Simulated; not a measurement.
# Co2O6Pb2, r2SCAN: a self-consistent calculation at fixed positions

Program: an electronic-structure code (development build), plane waves with its own PAW datasets. The cell is a known structure type with other elements put in, at an estimated volume. It was generated, and needn't be a real material.

## Input

Lengths are in Å, energies in eV and positions fractional. Keys for the starting density, mixing and convergence are left out.

```yaml
crystal:
  lattice:
    - [3.85879505, 0.0, 0.0]
    - [0.0, 3.85879505, 0.0]
    - [0.0, 0.0, 7.7175901]
  atoms:
    - { symbol: Co, position: [0.0, 0.0, 0.0], spin: 5.0 }
    - { symbol: Co, position: [0.0, 0.0, 0.5], spin: 5.0 }
    - { symbol: O, position: [0.5, 0.0, 0.0] }
    - { symbol: O, position: [0.5, 0.0, 0.5] }
    - { symbol: O, position: [0.0, 0.5, 0.0] }
    - { symbol: O, position: [0.0, 0.5, 0.5] }
    - { symbol: O, position: [0.0, 0.0, 0.25] }
    - { symbol: O, position: [0.0, 0.0, 0.75] }
    - { symbol: Pb, position: [0.5, 0.5, 0.25] }
    - { symbol: Pb, position: [0.5, 0.5, 0.75] }
kpoints:
  mp_grid: { grid: [5, 5, 3], shift: [0.0, 0.0, 0.5] }
magnetization:
  spin_polarized: true
scf:
  occupations: { method: gaussian, width: 0.0221 }
  lower_state_search: "off"
hamiltonian:
  pseudopotentials: { kind: paw }
  xc: r2scan
basis:
  ecutwfc: 500
```

## Result

- Free energy: -37510.7735 eV per cell, -3751.0773 eV per atom (its zero depends on the PAW datasets)
- Energy extrapolated to zero smearing: -37510.7731 eV per cell
- Valence electrons: 98
- k-points at the start of the run: 12
- Spin: collinear
- Total spin moment of the cell: about 6.0 μB

Electrons near each atom are the smooth valence density's integral over a sphere (radii in Å: Co 1.39, O 0.95, Pb 1.40). The spheres may overlap, only waves up to 11 Å⁻¹ are summed, and the values aren't ionic charges. The spin moments are the program's own, from other spheres that don't overlap.

| Atom | Electrons | Spin moment, μB |
|---|---|---|
| Co 1 | 17.47 | 2.20 |
| Co 2 | 17.47 | 2.20 |
| O 3 | 5.66 | 0.21 |
| O 4 | 5.66 | 0.21 |
| O 5 | 5.66 | 0.21 |
| O 6 | 5.66 | 0.21 |
| O 7 | 5.65 | 0.17 |
| O 8 | 5.65 | 0.17 |
| Pb 9 | 11.70 | 0.05 |
| Pb 10 | 11.70 | 0.05 |

Long-wave Fourier components of the smooth valence density, as the integral over the cell of the density times exp(-iG·r), in electrons:

| h k l | d, Å | Re | Im |
|---|---|---|---|
| 0 0 2 | 3.859 | 19.1 | 0.00 |
| 0 1 0 | 3.859 | 19.1 | 0.00 |
| 1 0 0 | 3.859 | 19.1 | 0.00 |
| 0 1 2 | 2.729 | 28.5 | 0.00 |
| 0 1 -2 | 2.729 | 28.5 | 0.00 |
| 1 0 2 | 2.729 | 28.5 | 0.00 |
| 1 0 -2 | 2.729 | 28.5 | 0.00 |
| 1 1 0 | 2.729 | 28.5 | 0.00 |
| 1 -1 0 | 2.729 | 28.5 | 0.00 |
| 1 1 2 | 2.228 | -10.4 | 0.00 |
| 1 1 -2 | 2.228 | -10.4 | 0.00 |
| 1 -1 2 | 2.228 | -10.4 | 0.00 |
| 1 -1 -2 | 2.228 | -10.4 | 0.00 |
| 0 0 4 | 1.929 | 43.6 | 0.00 |

This state isn't known to be the ground state.
